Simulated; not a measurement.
# Ca2S2F2, PBE: a self-consistent calculation at fixed positions

Program: an electronic-structure code (development build), plane waves with its own PAW datasets. The cell is a known structure type with other elements put in, at an estimated volume. It was generated, and needn't be a real material.

## Input

Lengths are in Å, energies in eV and positions fractional. Keys for the starting density, mixing and convergence are left out.

```yaml
crystal:
  lattice:
    - [2.892272, 2.945554, 0.0]
    - [2.892272, -2.945554, 0.0]
    - [1.673331, 0.0, -6.805908]
  atoms:
    - { symbol: Ca, position: [0.30035, 0.30035, 0.78892] }
    - { symbol: Ca, position: [0.69965, 0.69965, 0.21108] }
    - { symbol: S, position: [0.86221, 0.86221, 0.61727] }
    - { symbol: S, position: [0.13779, 0.13779, 0.38273] }
    - { symbol: F, position: [0.2581, 0.7419, 0.0] }
    - { symbol: F, position: [0.7419, 0.2581, 0.0] }
kpoints:
  mp_grid: { grid: [5, 5, 3], shift: [0.5, 0.5, 0.5] }
magnetization:
  spin_polarized: false
scf:
  occupations: { method: fermi_dirac }
  lower_state_search: "off"
hamiltonian:
  pseudopotentials: { kind: paw }
  xc: pbe
basis:
  ecutwfc: 420
```

## Result

- Free energy: -7064.0177 eV per cell, -1177.3363 eV per atom (its zero depends on the PAW datasets)
- Energy extrapolated to zero smearing: -7064.0177 eV per cell
- Valence electrons: 46
- k-points at the start of the run: 24
- Spin: not polarised

Electrons near each atom are the smooth valence density's integral over a sphere (radii in Å: Ca 1.40, S 1.32, F 0.96). The spheres may overlap, only waves up to 11 Å⁻¹ are summed, and the values aren't ionic charges.

| Atom | Electrons |
|---|---|
| Ca 1 | 8.29 |
| Ca 2 | 8.29 |
| S 3 | 5.51 |
| S 4 | 5.51 |
| F 5 | 6.69 |
| F 6 | 6.69 |

Long-wave Fourier components of the smooth valence density, as its integral over the cell times exp(-iG·r), in electrons:

| h k l | d, Å | Re | Im |
|---|---|---|---|
| 0 0 1 | 6.806 | 10.0 | 0.00 |
| 0 1 0 | 4.065 | 0.16 | 0.00 |
| 1 0 0 | 4.065 | 0.16 | 0.00 |
| 0 1 1 | 3.790 | 3.41 | 0.00 |
| 1 0 1 | 3.790 | 3.41 | 0.00 |
| 0 0 2 | 3.403 | 1.43 | 0.00 |
| 0 1 -1 | 3.252 | -12.1 | 0.00 |
| 1 0 -1 | 3.252 | -12.1 | 0.00 |
| 1 -1 0 | 2.946 | 4.93 | 0.00 |
| 0 1 2 | 2.864 | 11.1 | 0.00 |
| 1 0 2 | 2.864 | 11.1 | 0.00 |
| 1 1 1 | 2.847 | -0.06 | 0.00 |
| 1 1 0 | 2.809 | 1.26 | 0.00 |
| 1 -1 1 | 2.703 | -10.9 | 0.00 |

This state isn't known to be the ground state.
